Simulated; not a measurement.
# Nb2Cl8, a composed functional: a self-consistent calculation at fixed positions

Program: an electronic-structure code (development build), plane waves with its own PAW datasets. The cell is a known structure type with other elements put in, at an estimated volume. It was generated, and needn't be a real material.

## Input

Lengths are in Å, energies in eV and positions fractional. Keys for the starting density, mixing and convergence are left out.

```yaml
crystal:
  lattice:
    - [0.0, 6.860117, 0.0]
    - [3.940329, -3.430058, 4.468098]
    - [4.285488, 3.430058, -4.468098]
  atoms:
    - { symbol: Nb, position: [0.2168, 0.0, 0.0] }
    - { symbol: Nb, position: [0.7832, 0.0, 0.0] }
    - { symbol: Cl, position: [0.2175, 0.2574, 0.8224] }
    - { symbol: Cl, position: [0.7825, 0.7426, 0.1776] }
    - { symbol: Cl, position: [0.29182, 0.74746, 0.69362] }
    - { symbol: Cl, position: [0.23798, 0.25254, 0.30638] }
    - { symbol: Cl, position: [0.70818, 0.25254, 0.30638] }
    - { symbol: Cl, position: [0.76202, 0.74746, 0.69362] }
    - { symbol: Cl, position: [0.6951, 0.2212, 0.831] }
    - { symbol: Cl, position: [0.3049, 0.7788, 0.169] }
kpoints:
  mp_grid: { grid: [4, 3, 3], shift: [0.0, 0.5, 0.5] }
magnetization:
  spin_polarized: false
scf:
  occupations: { method: gaussian, width: 0.1719 }
  lower_state_search: "off"
hamiltonian:
  pseudopotentials: { kind: paw }
  xc:
    exchange: { pbe: { weight: 1.0, kappa: 1.289, mu: 0.251 } }
    correlation: lyp
total_charge: -1
basis:
  ecutwfc: 420
```

## Result

- Free energy: -17889.3729 eV per cell, -1788.9373 eV per atom (its zero depends on the PAW datasets)
- Energy extrapolated to zero smearing: -17889.3272 eV per cell
- Valence electrons: 83
- k-points at the start of the run: 19
- Spin: not polarised

Electrons near each atom are the smooth valence density's integral over a sphere (radii in Å: Nb 1.40, Cl 1.28). The spheres may overlap, only waves up to 11 Å⁻¹ are summed, and the values aren't ionic charges.

| Atom | Electrons |
|---|---|
| Nb 1 | 11.34 |
| Nb 2 | 11.34 |
| Cl 3 | 6.31 |
| Cl 4 | 6.31 |
| Cl 5 | 6.28 |
| Cl 6 | 6.29 |
| Cl 7 | 6.28 |
| Cl 8 | 6.29 |
| Cl 9 | 6.28 |
| Cl 10 | 6.28 |

Long-wave Fourier components of the smooth valence density, as its integral over the cell times exp(-iG·r), in electrons:

| h k l | d, Å | Re | Im |
|---|---|---|---|
| 0 0 1 | 6.170 | 24.1 | 0.00 |
| 0 1 0 | 5.937 | 22.4 | 0.00 |
| 1 0 0 | 5.442 | 0.67 | 0.00 |
| 1 -1 1 | 5.442 | 0.67 | 0.00 |
| 1 -1 0 | 5.267 | 4.26 | 0.00 |
| 1 0 1 | 5.267 | 4.26 | 0.00 |
| 0 1 -1 | 4.468 | 20.7 | 0.00 |
| 0 1 1 | 4.110 | 16.8 | 0.00 |
| 1 0 -1 | 3.450 | 2.98 | 0.00 |
| 1 -1 2 | 3.450 | 2.98 | 0.00 |
| 2 -1 1 | 3.430 | -13.4 | 0.00 |
| 1 1 0 | 3.366 | 2.02 | 0.00 |
| 1 -2 1 | 3.366 | 2.02 | 0.00 |
| 1 0 2 | 3.317 | 4.62 | 0.00 |

This state isn't known to be the ground state.
